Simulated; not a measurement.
# EuAu, PBE: a self-consistent calculation at fixed positions

Program: an electronic-structure code (development build), plane waves with its own PAW datasets. The cell is a known structure type with other elements put in, at an estimated volume. It was generated, and needn't be a real material.

## Input

Lengths are in Å, energies in eV and positions fractional. Keys for the starting density, mixing and convergence are left out.

```yaml
crystal:
  lattice:
    - [0.0, 2.66569858, 2.66569858]
    - [2.66569858, 0.0, 2.66569858]
    - [2.66569858, 2.66569858, 0.0]
  atoms:
    - { symbol: Eu, position: [0.0, 0.0, 0.0] }
    - { symbol: Au, position: [0.5, 0.5, 0.5] }
kpoints:
  mp_grid: { grid: [6, 6, 6], shift: [0.0, 0.0, 0.0] }
magnetization:
  spin_polarized: false
scf:
  occupations: { method: fermi_dirac, width: 0.0426 }
  lower_state_search: "off"
hamiltonian:
  pseudopotentials: { kind: paw }
  xc: pbe
basis:
  ecutwfc: 420
```

## Result

- Free energy: -21908.4383 eV per cell, -10954.2192 eV per atom (its zero depends on the PAW datasets)
- Energy extrapolated to zero smearing: -21908.3471 eV per cell
- Valence electrons: 36
- k-points at the start of the run: 16
- Spin: not polarised

Electrons near each atom are the smooth valence density's integral over a sphere (radii in Å: Eu 1.40, Au 1.40). The spheres may overlap, only waves up to 11 Å⁻¹ are summed, and the values aren't ionic charges.

| Atom | Electrons |
|---|---|
| Eu 1 | 15.30 |
| Au 2 | 18.32 |

Long-wave Fourier components of the smooth valence density, as the integral over the cell of the density times exp(-iG·r), in electrons:

| h k l | d, Å | Re | Im |
|---|---|---|---|
| 0 1 0 | 3.078 | -2.07 | 0.00 |
| 1 0 0 | 3.078 | -2.07 | 0.00 |
| 1 1 1 | 3.078 | -2.07 | 0.00 |
| 0 0 1 | 3.078 | -2.07 | 0.00 |
| 0 1 1 | 2.666 | 19.0 | 0.00 |
| 1 0 1 | 2.666 | 19.0 | 0.00 |
| 1 1 0 | 2.666 | 19.0 | 0.00 |
| 1 2 1 | 1.885 | 11.6 | 0.00 |
| 1 -1 0 | 1.885 | 11.6 | 0.00 |
| 2 1 1 | 1.885 | 11.6 | 0.00 |
| 0 1 -1 | 1.885 | 11.6 | 0.00 |
| 1 0 -1 | 1.885 | 11.6 | 0.00 |
| 1 1 2 | 1.885 | 11.6 | 0.00 |
| 0 2 1 | 1.607 | -0.66 | 0.00 |

This state isn't known to be the ground state. Spin polarisation was switched off, and a magnetic state may lie much lower.
